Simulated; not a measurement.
# H12B4, a composed functional: a self-consistent calculation at fixed positions

Program: an electronic-structure code (development build), plane waves with its own PAW datasets. The cell is disordered. It was generated, and needn't be a real material.

## Input

Lengths are in Å, energies in eV and positions fractional. Keys for the starting density, mixing and convergence are left out.

```yaml
crystal:
  lattice:
    - [6.043525, -0.289941, -0.522767]
    - [-1.83545, 6.070308, 0.368719]
    - [-0.393282, 0.537579, 4.736689]
  atoms:
    - { symbol: H, position: [0.6549, 0.301785, 0.917406] }
    - { symbol: H, position: [0.240879, 0.288195, 0.380621] }
    - { symbol: H, position: [0.520564, 0.031573, 0.14654] }
    - { symbol: H, position: [0.287621, 0.014849, 0.399783] }
    - { symbol: H, position: [0.769244, 0.547828, 0.644847] }
    - { symbol: H, position: [0.463799, 0.481234, 0.87402] }
    - { symbol: H, position: [0.893917, 0.654443, 0.296904] }
    - { symbol: H, position: [0.833551, 0.359125, 0.25939] }
    - { symbol: H, position: [0.65361, 0.253004, 0.557263] }
    - { symbol: H, position: [0.203579, 0.893544, 0.054954] }
    - { symbol: H, position: [0.087762, 0.578817, 0.097811] }
    - { symbol: H, position: [0.489804, 0.291835, 0.210521] }
    - { symbol: B, position: [0.060049, 0.370718, 0.719016] }
    - { symbol: B, position: [0.547344, 0.877386, 0.743987] }
    - { symbol: B, position: [0.490529, 0.645697, 0.28984] }
    - { symbol: B, position: [0.908887, 0.029927, 0.196165] }
kpoints:
  mp_grid: { grid: [3, 3, 4], shift: [0.0, 0.5, 0.5] }
magnetization:
  spin_polarized: false
scf:
  occupations: { method: fermi_dirac }
  lower_state_search: "off"
hamiltonian:
  pseudopotentials: { kind: paw }
  xc: { exchange: r2scan, correlation: pbesol }
basis:
  ecutwfc: 500
```

## Result

- Free energy: -785.8698 eV per cell, -49.1169 eV per atom (its zero depends on the PAW datasets)
- Energy extrapolated to zero smearing: -785.8048 eV per cell
- Valence electrons: 24
- k-points at the start of the run: 18
- Spin: not polarised

Electrons near each atom are the smooth valence density's integral over a sphere (radii in Å: H 0.66, B 1.15). The spheres may overlap, only waves up to 11 Å⁻¹ are summed, and the values aren't ionic charges.

| Atom | Electrons |
|---|---|
| H 1 | 0.42 |
| H 2 | 0.45 |
| H 3 | 0.45 |
| H 4 | 0.44 |
| H 5 | 0.44 |
| H 6 | 0.46 |
| H 7 | 0.44 |
| H 8 | 0.44 |
| H 9 | 0.45 |
| H 10 | 0.43 |
| H 11 | 0.44 |
| H 12 | 0.43 |
| B 13 | 1.82 |
| B 14 | 1.84 |
| B 15 | 1.86 |
| B 16 | 1.85 |

Long-wave Fourier components of the smooth valence density, as its integral over the cell times exp(-iG·r), in electrons:

| h k l | d, Å | Re | Im |
|---|---|---|---|
| 0 1 0 | 5.919 | -0.91 | -1.11 |
| 1 0 0 | 5.676 | -1.91 | 1.31 |
| 1 -1 0 | 4.952 | -1.05 | 1.90 |
| 0 0 1 | 4.665 | 0.30 | -2.73 |
| 0 1 1 | 3.943 | 1.35 | -0.78 |
| 1 -1 -1 | 3.844 | 0.82 | 1.98 |
| 1 0 -1 | 3.832 | 0.54 | 0.42 |
| 1 1 0 | 3.571 | -0.34 | -1.56 |
| 0 1 -1 | 3.436 | 0.16 | 1.74 |
| 1 0 1 | 3.412 | -0.36 | -0.75 |
| 1 -1 1 | 3.074 | -1.79 | -1.24 |
| 1 -2 0 | 3.049 | 0.33 | -0.27 |
| 0 2 0 | 2.959 | 0.89 | 1.17 |
| 2 -1 0 | 2.948 | 0.17 | -0.80 |

This state isn't known to be the ground state.
